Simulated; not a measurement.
# Ti3S3, a composed functional: a self-consistent calculation at fixed positions

Program: an electronic-structure code (development build), plane waves with its own PAW datasets. The cell is strained, with displaced atoms. It was generated, and needn't be a real material.

## Input

Lengths are in Å, energies in eV and positions fractional. Keys for the starting density, mixing and convergence are left out.

```yaml
crystal:
  lattice:
    - [3.390769, -0.030316, -0.032719]
    - [-1.788575, 0.838811, 8.51797]
    - [-1.66913, -2.913768, 0.067586]
  atoms:
    - { symbol: Ti, position: [0.948781, 0.494378, 0.464811], spin: 1.0 }
    - { symbol: Ti, position: [0.693273, 0.127582, 0.275596], spin: 1.0 }
    - { symbol: Ti, position: [0.19481, 0.861006, 0.575736], spin: 1.0 }
    - { symbol: S, position: [0.038213, 0.999575, 0.007435] }
    - { symbol: S, position: [0.428028, 0.686882, 0.213428] }
    - { symbol: S, position: [0.581653, 0.314806, 0.77617] }
kpoints:
  mp_grid: { grid: [6, 2, 6], shift: [0, 0, 0] }
magnetization:
  spin_polarized: true
scf:
  occupations: { method: fermi_dirac }
hamiltonian:
  pseudopotentials: { kind: paw }
  xc:
    exchange: pbe
    correlation: pbe
    exx: [{ coeff: 0.181, omega: 0.594 }, { coeff: 0.047 }]
basis:
  ecutwfc: 420
```

## Result

- Free energy: -10211.6949 eV per cell, -1701.9491 eV per atom (its zero depends on the PAW datasets)
- Energy extrapolated to zero smearing: -10211.6376 eV per cell
- Valence electrons: 54
- k-points at the start of the run: 40
- Spin: collinear, with every site's spin moment under 0.01 μB

Electrons near each atom are the smooth valence density's integral over a sphere (radii in Å: Ti 1.40, S 1.32). The spheres may overlap, only waves up to 11 Å⁻¹ are summed, and the values aren't ionic charges.

| Atom | Electrons |
|---|---|
| Ti 1 | 11.05 |
| Ti 2 | 11.82 |
| Ti 3 | 11.66 |
| S 4 | 6.36 |
| S 5 | 5.64 |
| S 6 | 5.70 |

Long-wave Fourier components of the smooth valence density, as its integral over the cell times exp(-iG·r), in electrons:

| h k l | d, Å | Re | Im |
|---|---|---|---|
| 0 1 0 | 8.514 | 4.96 | 0.17 |
| 0 2 0 | 4.257 | 5.68 | 0.59 |
| 1 -1 0 | 2.938 | -15.1 | -6.06 |
| 0 0 1 | 2.920 | -10.9 | -5.52 |
| 1 0 0 | 2.881 | 4.64 | 1.75 |
| 1 0 -1 | 2.880 | -14.6 | 0.04 |
| 1 -1 -1 | 2.859 | 3.13 | 0.47 |
| 0 3 0 | 2.838 | -11.2 | -2.05 |
| 0 1 -1 | 2.831 | 7.23 | -2.19 |
| 0 1 1 | 2.698 | 0.48 | -4.88 |
| 1 -2 0 | 2.683 | -0.23 | -2.73 |
| 1 1 -1 | 2.614 | -1.28 | 1.30 |
| 1 -2 -1 | 2.568 | 5.82 | -2.30 |
| 1 1 0 | 2.560 | 7.57 | 0.74 |

This state isn't known to be the ground state.
